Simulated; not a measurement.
# Cs2YCl6Na, r2SCAN: a self-consistent calculation at fixed positions

Program: an electronic-structure code (development build), plane waves with its own PAW datasets. The cell is disordered. It was generated, and needn't be a real material.

## Input

Lengths are in Å, energies in eV and positions fractional. Keys for the starting density, mixing and convergence are left out.

```yaml
crystal:
  lattice:
    - [6.495378, -0.740894, 1.153621]
    - [0.807232, 8.002077, -0.528745]
    - [-0.449834, -0.338314, 6.006511]
  atoms:
    - { symbol: Cs, position: [0.348409, 0.358053, 0.416557] }
    - { symbol: Cs, position: [0.81582, 0.076347, 0.60439] }
    - { symbol: "Y", position: [0.273734, 0.820809, 0.726373] }
    - { symbol: Cl, position: [0.747765, 0.673938, 0.384077] }
    - { symbol: Cl, position: [0.942532, 0.562616, 0.658245] }
    - { symbol: Cl, position: [0.038876, 0.531284, 0.050919] }
    - { symbol: Cl, position: [0.961342, 0.228043, 0.11213] }
    - { symbol: Cl, position: [0.86886, 0.818994, 0.053978] }
    - { symbol: Cl, position: [0.30322, 0.187057, 0.892092] }
    - { symbol: Na, position: [0.576712, 0.560404, 0.93412] }
kpoints:
  mp_grid: { grid: [3, 3, 3], shift: [0.5, 0.0, 0.0] }
magnetization:
  spin_polarized: false
scf:
  occupations: { method: gaussian, width: 0.044 }
  lower_state_search: "off"
hamiltonian:
  pseudopotentials: { kind: paw }
  xc: r2scan
basis:
  ecutwfc: 500
```

## Result

- Free energy: -23229.1349 eV per cell, -2322.9135 eV per atom (its zero depends on the PAW datasets)
- Energy extrapolated to zero smearing: -23229.1341 eV per cell
- Valence electrons: 80
- k-points at the start of the run: 14
- Spin: not polarised

Electrons near each atom are the smooth valence density's integral over a sphere (radii in Å: Cs 1.40, Y 1.40, Cl 1.28, Na 1.40). The spheres may overlap, only waves up to 11 Å⁻¹ are summed, and the values aren't ionic charges.

| Atom | Electrons |
|---|---|
| Cs 1 | 6.69 |
| Cs 2 | 6.69 |
| Y 3 | 8.59 |
| Cl 4 | 6.20 |
| Cl 5 | 6.25 |
| Cl 6 | 6.18 |
| Cl 7 | 6.24 |
| Cl 8 | 6.22 |
| Cl 9 | 6.23 |
| Na 10 | 8.17 |

Long-wave Fourier components of the smooth valence density, as the integral over the cell of the density times exp(-iG·r), in electrons:

| h k l | d, Å | Re | Im |
|---|---|---|---|
| 0 1 0 | 7.993 | -10.9 | 5.27 |
| 1 0 0 | 6.601 | 10.2 | 2.92 |
| 0 0 1 | 5.950 | 8.31 | 9.24 |
| 1 -1 0 | 5.116 | 10.0 | -2.59 |
| 0 1 -1 | 5.092 | 1.78 | -4.22 |
| 1 1 0 | 5.063 | -6.65 | -1.36 |
| 1 0 1 | 4.668 | 10.8 | -5.36 |
| 0 1 1 | 4.507 | -9.07 | 4.31 |
| 1 -1 1 | 4.233 | 10.4 | -10.5 |
| 1 0 -1 | 4.207 | -4.46 | 2.79 |
| 0 2 0 | 3.996 | -3.46 | -9.47 |
| 1 1 -1 | 3.857 | -4.46 | -12.7 |
| 1 1 1 | 3.855 | 3.53 | 0.10 |
| 1 -1 -1 | 3.602 | -0.71 | 7.44 |

This state isn't known to be the ground state.
